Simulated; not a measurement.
# Gd2CuBrO2, a composed functional: a self-consistent calculation at fixed positions

Program: an electronic-structure code (development build), plane waves with its own PAW datasets. The cell is a known structure type with other elements put in, at an estimated volume. It was generated, and needn't be a real material.

## Input

Lengths are in Å, energies in eV and positions fractional. Keys for the starting density, mixing and convergence are left out.

```yaml
crystal:
  lattice:
    - [1.99678121, 3.45852262, 0.0]
    - [-1.99678121, 3.45852262, 0.0]
    - [-1.99678121, 1.15283785, 9.43291534]
  atoms:
    - { symbol: Gd, position: [0.7467, 0.5066, 0.2401], spin: 7.0 }
    - { symbol: Gd, position: [0.2533, 0.4934, 0.7599], spin: 7.0 }
    - { symbol: Cu, position: [0.5, 0.0, 0.5], spin: 1.0 }
    - { symbol: Br, position: [0.0, 0.0, 0.0], spin: 0.0 }
    - { symbol: O, position: [0.436, 0.128, 0.308], spin: 0.0 }
    - { symbol: O, position: [0.564, 0.872, 0.692], spin: 0.0 }
kpoints:
  mp_grid: { grid: [3, 3, 1], shift: [0, 0, 0] }
magnetization:
  spin_polarized: true
scf:
  occupations: { method: fermi_dirac }
  lower_state_search: full
hamiltonian:
  pseudopotentials: { kind: paw }
  xc:
    exchange: pbe
    correlation: pbe
    exx: { coeff: 0.233, omega: 0.31 }
total_charge: -1
basis:
  ecutwfc: 420
```

## Result

The hybrid ran on the mesh above. Its free energy and density were then corrected to a 5×5×2 mesh, by adding the change that a PBE run showed between the two meshes.

- Free energy: -29207.6090 eV per cell, -4867.9348 eV per atom (its zero depends on the PAW datasets)
- Valence electrons: 75
- Spin: collinear
- Total spin moment of the cell: about 0.0 μB

Electrons near each atom are the smooth valence density's integral over a sphere (radii in Å: Gd 1.40, Cu 1.40, Br 1.40, O 0.95). The spheres may overlap, only waves up to 11 Å⁻¹ are summed, and the values aren't ionic charges. The spin moments are the program's own, from other spheres that don't overlap.

| Atom | Electrons | Spin moment, μB |
|---|---|---|
| Gd 1 | 15.72 | -7.10 |
| Gd 2 | 15.72 | 7.10 |
| Cu 3 | 19.17 | 0.00 |
| Br 4 | 6.21 | 0.00 |
| O 5 | 5.74 | 0.04 |
| O 6 | 5.74 | -0.04 |

Long-wave Fourier components of the smooth valence density, as its integral over the cell times exp(-iG·r), in electrons:

| h k l | d, Å | Re | Im |
|---|---|---|---|
| 0 0 1 | 9.433 | -14.3 | 0.00 |
| 0 0 2 | 4.716 | -13.6 | 0.00 |
| 0 1 1 | 3.433 | -21.3 | 0.00 |
| 1 0 0 | 3.433 | -21.3 | 0.00 |
| 1 1 0 | 3.433 | -21.3 | 0.00 |
| 0 1 0 | 3.360 | 2.55 | 0.00 |
| 1 1 1 | 3.360 | 2.57 | 0.00 |
| 1 0 -1 | 3.360 | 2.57 | 0.00 |
| 0 0 3 | 3.144 | -7.68 | 0.00 |
| 1 0 1 | 3.107 | 38.8 | 0.00 |
| 0 1 2 | 3.107 | 38.7 | 0.00 |
| 1 1 -1 | 3.107 | 38.8 | 0.00 |
| 0 1 -1 | 2.951 | -9.91 | 0.00 |
| 1 0 -2 | 2.951 | -9.91 | 0.00 |

This state isn't known to be the ground state.
